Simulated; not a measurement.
# Ge4LaAg4, PBE: a self-consistent calculation at fixed positions

Program: an electronic-structure code (development build), plane waves with its own PAW datasets. The cell is a crystal's, with a point defect. It was generated, and needn't be a real material.

## Input

Lengths are in Å, energies in eV and positions fractional. Keys for the starting density, mixing and convergence are left out.

```yaml
crystal:
  lattice:
    - [-2.097964, 2.123111, 5.27118]
    - [4.172429, -0.017036, -0.00253]
    - [-0.034073, 8.456982, 0.000545]
  atoms:
    - { symbol: Ge, position: [0.78945, 0.355328, 0.315133] }
    - { symbol: Ge, position: [0.775968, 0.417747, 0.822217] }
    - { symbol: Ge, position: [0.182669, 0.57183, 0.210228] }
    - { symbol: Ge, position: [0.226171, 0.535936, 0.68814] }
    - { symbol: La, position: [0.96691, 0.969525, 0.480773] }
    - { symbol: Ag, position: [0.514922, 0.303305, 0.620554] }
    - { symbol: Ag, position: [0.477538, 0.238841, 0.102023] }
    - { symbol: Ag, position: [0.507069, 0.708871, 0.875817] }
    - { symbol: Ag, position: [0.419335, 0.723953, 0.421282] }
kpoints:
  mp_grid: { grid: [4, 5, 3], shift: [0.5, 0.0, 0.0] }
magnetization:
  spin_polarized: false
scf:
  occupations: { method: fermi_dirac }
  lower_state_search: "off"
hamiltonian:
  pseudopotentials: { kind: paw }
  xc: pbe
basis:
  ecutwfc: 420
```

## Result

- Free energy: -53788.6086 eV per cell, -5976.5121 eV per atom (its zero depends on the PAW datasets)
- Energy extrapolated to zero smearing: -53788.5505 eV per cell
- Valence electrons: 143
- k-points at the start of the run: 30
- Spin: not polarised

Electrons near each atom are the smooth valence density's integral over a sphere (radii in Å: Ge 1.40, La 1.40, Ag 1.40). The spheres may overlap, only waves up to 11 Å⁻¹ are summed, and the values aren't ionic charges.

| Atom | Electrons |
|---|---|
| Ge 1 | 13.42 |
| Ge 2 | 13.30 |
| Ge 3 | 13.44 |
| Ge 4 | 13.63 |
| La 5 | 8.36 |
| Ag 6 | 18.51 |
| Ag 7 | 18.24 |
| Ag 8 | 18.34 |
| Ag 9 | 18.45 |

Long-wave Fourier components of the smooth valence density, as its integral over the cell times exp(-iG·r), in electrons:

| h k l | d, Å | Re | Im |
|---|---|---|---|
| 0 0 1 | 7.848 | -12.0 | 3.67 |
| 1 0 1 | 5.405 | -13.6 | -5.97 |
| 1 0 0 | 5.270 | -44.0 | -5.74 |
| 1 0 2 | 3.925 | -39.2 | 3.96 |
| 0 0 2 | 3.924 | -12.9 | 3.35 |
| 1 -1 0 | 3.881 | -19.6 | 3.33 |
| 0 1 0 | 3.878 | -41.2 | -5.58 |
| 1 0 -1 | 3.773 | 0.06 | 14.9 |
| 1 -1 1 | 3.696 | -0.49 | 6.06 |
| 0 1 1 | 3.672 | -4.23 | -12.5 |
| 0 1 -1 | 3.309 | 1.86 | 4.43 |
| 1 -1 -1 | 3.296 | 2.29 | -20.2 |
| 1 -1 2 | 2.982 | -7.31 | -10.1 |
| 0 1 2 | 2.958 | -7.42 | 5.39 |

This state isn't known to be the ground state.
